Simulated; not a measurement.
# Se8Hg4, a composed functional: a self-consistent calculation at fixed positions

Program: an electronic-structure code (development build), plane waves with its own PAW datasets. The cell is a known structure type with other elements put in, at an estimated volume, with no exact symmetry. It was generated, and needn't be a real material.

## Input

Lengths are in Å, energies in eV and positions fractional. Keys for the starting density, mixing and convergence are left out.

```yaml
crystal:
  lattice:
    - [8.3634539, -0.13472047, -0.00427114]
    - [-0.06736024, 4.23075737, 0.06515509]
    - [-0.0043024, 0.13127008, 8.3354394]
  atoms:
    - { symbol: Se, position: [0.114298, 0.181158, 0.495488] }
    - { symbol: Se, position: [0.380044, 0.672232, 0.49573] }
    - { symbol: Se, position: [0.878671, 0.812305, 0.504076] }
    - { symbol: Se, position: [0.615117, 0.321343, 0.495523] }
    - { symbol: Hg, position: [0.117262, 0.717154, 0.777567] }
    - { symbol: Hg, position: [0.372818, 0.228224, 0.223972] }
    - { symbol: Hg, position: [0.873037, 0.289449, 0.216683] }
    - { symbol: Hg, position: [0.627433, 0.779617, 0.776722] }
    - { symbol: Se, position: [0.118776, 0.74147, 0.136227] }
    - { symbol: Se, position: [0.376071, 0.239887, 0.870079] }
    - { symbol: Se, position: [0.877998, 0.259759, 0.863632] }
    - { symbol: Se, position: [0.614245, 0.760799, 0.136575] }
kpoints:
  mp_grid: { grid: [2, 4, 2], shift: [0.0, 0.0, 0.5] }
magnetization:
  spin_polarized: false
scf:
  occupations: { method: fermi_dirac, width: 0.0134 }
  lower_state_search: "off"
hamiltonian:
  pseudopotentials: { kind: paw }
  xc:
    exchange: { pbe: { weight: 1.0, kappa: 1.022, mu: 0.2465 } }
    correlation: lyp
basis:
  ecutwfc: 420
```

## Result

- Free energy: -99280.7526 eV per cell, -8273.3960 eV per atom (its zero depends on the PAW datasets)
- Energy extrapolated to zero smearing: -99280.7481 eV per cell
- Valence electrons: 208
- k-points at the start of the run: 8
- Spin: not polarised

Electrons near each atom are the smooth valence density's integral over a sphere (radii in Å: Se 1.40, Hg 1.40). The spheres may overlap, only waves up to 11 Å⁻¹ are summed, and the values aren't ionic charges.

| Atom | Electrons |
|---|---|
| Se 1 | 14.86 |
| Se 2 | 14.83 |
| Se 3 | 14.86 |
| Se 4 | 14.83 |
| Hg 5 | 18.44 |
| Hg 6 | 18.45 |
| Hg 7 | 18.44 |
| Hg 8 | 18.44 |
| Se 9 | 14.78 |
| Se 10 | 14.75 |
| Se 11 | 14.79 |
| Se 12 | 14.76 |

Long-wave Fourier components of the smooth valence density, as its integral over the cell times exp(-iG·r), in electrons:

| h k l | d, Å | Re | Im |
|---|---|---|---|
| 1 0 0 | 8.360 | 0.66 | 0.54 |
| 0 0 1 | 8.332 | -6.94 | -1.16 |
| 1 0 -1 | 5.903 | 2.22 | -2.07 |
| 1 0 1 | 5.901 | -1.45 | 1.84 |
| 0 1 0 | 4.228 | -3.09 | 0.01 |
| 2 0 0 | 4.180 | 8.34 | 0.39 |
| 0 0 2 | 4.166 | -12.8 | 0.68 |
| 1 -1 0 | 3.822 | 6.48 | -0.52 |
| 0 1 1 | 3.818 | -19.4 | 0.61 |
| 2 0 -1 | 3.737 | -22.1 | 0.67 |
| 2 0 1 | 3.736 | 17.4 | 0.85 |
| 1 0 -2 | 3.729 | -2.45 | 0.37 |
| 1 0 2 | 3.728 | 0.66 | -2.08 |
| 1 1 0 | 3.725 | 4.02 | 0.81 |

This state isn't known to be the ground state.
